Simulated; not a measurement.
# Ag2O2Pd, revPBE0: a self-consistent calculation at fixed positions

Program: an electronic-structure code (development build), plane waves with its own PAW datasets. The cell is a crystal's, with a point defect. It was generated, and needn't be a real material.

## Input

Lengths are in Å, energies in eV and positions fractional. Keys for the starting density, mixing and convergence are left out.

```yaml
crystal:
  lattice:
    - [-0.010284, 2.987542, 0.095455]
    - [4.503735, -0.015574, -0.029088]
    - [2.278327, 1.32894, -4.881455]
  atoms:
    - { symbol: Ag, position: [0.946989, 0.064042, 0.95448] }
    - { symbol: O, position: [0.443853, 0.874122, 0.286669] }
    - { symbol: O, position: [0.573032, 0.127762, 0.737956] }
    - { symbol: Pd, position: [0.352901, 0.301968, 0.315335], spin: 1.0 }
    - { symbol: Ag, position: [0.604556, 0.589478, 0.740144] }
kpoints:
  mp_grid: { grid: [6, 5, 4], shift: [0, 0, 0] }
magnetization:
  spin_polarized: true
scf:
  occupations: { method: fermi_dirac, width: 0.0652 }
hamiltonian:
  pseudopotentials: { kind: paw }
  xc: revpbe0
basis:
  ecutwfc: 420
```

## Result

- Free energy: -23301.4714 eV per cell, -4660.2943 eV per atom (its zero depends on the PAW datasets)
- Energy extrapolated to zero smearing: -23301.4713 eV per cell
- Valence electrons: 68
- k-points at the start of the run: 62
- Spin: collinear
- Total spin moment of the cell: about 0.0 μB

Electrons near each atom are the smooth valence density's integral over a sphere (radii in Å: Ag 1.40, O 0.95, Pd 1.40). The spheres may overlap, only waves up to 11 Å⁻¹ are summed, and the values aren't ionic charges. The spin moments are the program's own, from other spheres that don't overlap.

| Atom | Electrons | Spin moment, μB |
|---|---|---|
| Ag 1 | 19.15 | -0.30 |
| O 2 | 5.64 | -0.14 |
| O 3 | 5.89 | -0.10 |
| Pd 4 | 17.17 | 0.51 |
| Ag 5 | 18.17 | 0.01 |

Long-wave Fourier components of the smooth valence density, as its integral over the cell times exp(-iG·r), in electrons:

| h k l | d, Å | Re | Im |
|---|---|---|---|
| 0 0 1 | 4.907 | 6.69 | 6.75 |
| 0 1 1 | 4.113 | 3.31 | -6.06 |
| 0 1 0 | 4.074 | 3.66 | -11.2 |
| 1 0 0 | 2.906 | -13.0 | 3.01 |
| 1 0 1 | 2.805 | -4.52 | 6.78 |
| 0 1 2 | 2.663 | 24.2 | 2.51 |
| 0 1 -1 | 2.631 | 19.1 | 2.49 |
| 1 -1 0 | 2.494 | 21.0 | 3.41 |
| 1 1 1 | 2.480 | 23.4 | 9.34 |
| 0 0 2 | 2.453 | -15.5 | 12.7 |
| 1 -1 -1 | 2.280 | 4.92 | 3.34 |
| 1 0 -1 | 2.278 | 28.7 | 5.95 |
| 1 1 0 | 2.255 | 5.71 | -2.52 |
| 0 2 1 | 2.252 | 31.6 | 3.83 |

This state isn't known to be the ground state.
